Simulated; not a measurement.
# Ba2Zn2Rh2B2, HSE06: a self-consistent calculation at fixed positions

Program: an electronic-structure code (development build), plane waves with its own PAW datasets. The cell is a known structure type with other elements put in, at an estimated volume. It was generated, and needn't be a real material.

## Input

Lengths are in Å, energies in eV and positions fractional. Keys for the starting density, mixing and convergence are left out.

```yaml
crystal:
  lattice:
    - [3.862236, 0.0, 0.0]
    - [1.931118, -6.265374, 0.0]
    - [0.0, 0.0, -5.963611]
  atoms:
    - { symbol: Ba, position: [0.39205, 0.2159, 0.75] }
    - { symbol: Ba, position: [0.60795, 0.7841, 0.25] }
    - { symbol: Zn, position: [0.09778, 0.80444, 0.75] }
    - { symbol: Zn, position: [0.90222, 0.19556, 0.25] }
    - { symbol: Rh, position: [0.69394, 0.61212, 0.75] }
    - { symbol: Rh, position: [0.30606, 0.38788, 0.25] }
    - { symbol: B, position: [0.0, 0.0, 0.0] }
    - { symbol: B, position: [0.0, 0.0, 0.5] }
kpoints:
  mp_grid: { grid: [4, 2, 2], shift: [0, 0, 0] }
magnetization:
  spin_polarized: false
scf:
  occupations: { method: fermi_dirac }
hamiltonian:
  pseudopotentials: { kind: paw }
  xc: hse06
basis:
  ecutwfc: 420
```

## Result

The hybrid ran on the mesh above. Its free energy and density were then corrected to a 5×3×3 mesh, by adding the change that a PBE run showed between the two meshes.

- Free energy: -31659.7066 eV per cell, -3957.4633 eV per atom (its zero depends on the PAW datasets)
- Valence electrons: 84
- k-points at the start of the run: 12
- Spin: not polarised

Electrons near each atom are the smooth valence density's integral over a sphere (radii in Å: Ba 1.40, Zn 1.40, Rh 1.40, B 1.15). The spheres may overlap, only waves up to 11 Å⁻¹ are summed, and the values aren't ionic charges.

| Atom | Electrons |
|---|---|
| Ba 1 | 7.52 |
| Ba 2 | 7.52 |
| Zn 3 | 12.31 |
| Zn 4 | 12.31 |
| Rh 5 | 16.34 |
| Rh 6 | 16.34 |
| B 7 | 2.73 |
| B 8 | 2.73 |

Long-wave Fourier components of the smooth valence density, as its integral over the cell times exp(-iG·r), in electrons:

| h k l | d, Å | Re | Im |
|---|---|---|---|
| 0 1 0 | 6.265 | -7.65 | 0.00 |
| 0 1 1 | 4.320 | -25.2 | 0.00 |
| 0 1 -1 | 4.320 | 25.2 | 0.00 |
| 1 0 0 | 3.691 | 2.83 | 0.00 |
| 1 1 0 | 3.691 | 2.83 | 0.00 |
| 1 0 1 | 3.138 | -6.39 | 0.00 |
| 1 0 -1 | 3.138 | 6.39 | 0.00 |
| 1 1 1 | 3.138 | 6.39 | 0.00 |
| 1 1 -1 | 3.138 | -6.39 | 0.00 |
| 0 2 0 | 3.133 | -13.8 | 0.00 |
| 0 0 2 | 2.982 | -42.3 | 0.00 |
| 1 2 0 | 2.836 | 18.8 | 0.00 |
| 1 -1 0 | 2.836 | 18.8 | 0.00 |
| 0 2 1 | 2.773 | 12.1 | 0.00 |

This state isn't known to be the ground state.
